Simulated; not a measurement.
# S4Ge4, PBE0: a self-consistent calculation at fixed positions

Program: an electronic-structure code (development build), plane waves with its own PAW datasets. The cell matches entry 8104282 of the Crystallography Open Database, at 0.995 times its volume per atom.

## Input

Lengths are in Å, energies in eV and positions fractional. Keys for the starting density, mixing and convergence are left out.

```yaml
crystal:
  lattice:
    - [10.46246542, 0.0, 0.0]
    - [0.0, 3.63955242, 0.0]
    - [0.0, 0.0, 4.29139766]
  atoms:
    - { symbol: S, position: [0.8495, 0.25, 0.5023] }
    - { symbol: S, position: [0.6505, 0.75, 0.0023] }
    - { symbol: S, position: [0.3495, 0.25, 0.9977] }
    - { symbol: S, position: [0.1505, 0.75, 0.4977] }
    - { symbol: Ge, position: [0.1221, 0.25, 0.1277] }
    - { symbol: Ge, position: [0.3779, 0.75, 0.6277] }
    - { symbol: Ge, position: [0.6221, 0.25, 0.3723] }
    - { symbol: Ge, position: [0.8779, 0.75, 0.8723] }
kpoints:
  mp_grid: { grid: [1, 4, 3], shift: [0, 0, 0] }
magnetization:
  spin_polarized: false
scf:
  occupations: { method: fermi_dirac }
hamiltonian:
  pseudopotentials: { kind: paw }
  xc: pbe0
basis:
  ecutwfc: 420
```

## Result

The hybrid ran on the mesh above. Its free energy and density were then corrected to a 2×5×4 mesh, by adding the change that a PBE run showed between the two meshes.

- Free energy: -20796.1353 eV per cell, -2599.5169 eV per atom (its zero depends on the PAW datasets)
- Valence electrons: 80
- k-points at the start of the run: 6
- Spin: not polarised

Electrons near each atom are the smooth valence density's integral over a sphere (radii in Å: S 1.32, Ge 1.40). The spheres may overlap, only waves up to 11 Å⁻¹ are summed, and the values aren't ionic charges.

| Atom | Electrons |
|---|---|
| S 1 | 5.38 |
| S 2 | 5.38 |
| S 3 | 5.38 |
| S 4 | 5.38 |
| Ge 5 | 12.71 |
| Ge 6 | 12.71 |
| Ge 7 | 12.71 |
| Ge 8 | 12.71 |

Long-wave Fourier components of the smooth valence density, as its integral over the cell times exp(-iG·r), in electrons:

| h k l | d, Å | Re | Im |
|---|---|---|---|
| 2 0 0 | 5.231 | -3.86 | 0.00 |
| 1 0 1 | 3.970 | 13.3 | 0.00 |
| 1 0 -1 | 3.970 | 13.3 | 0.00 |
| 2 0 1 | 3.318 | -29.1 | 0.00 |
| 2 0 -1 | 3.318 | 29.1 | 0.00 |
| 2 1 0 | 2.988 | -28.4 | 0.00 |
| 2 -1 0 | 2.988 | 28.4 | 0.00 |
| 0 1 1 | 2.776 | -26.1 | 0.00 |
| 0 1 -1 | 2.776 | 26.1 | 0.00 |
| 3 0 1 | 2.707 | -8.34 | 0.00 |
| 3 0 -1 | 2.707 | -8.34 | 0.00 |
| 1 1 1 | 2.683 | -24.3 | 0.00 |
| 1 1 -1 | 2.683 | -24.3 | 0.00 |
| 1 -1 1 | 2.683 | 24.3 | 0.00 |

This state isn't known to be the ground state.
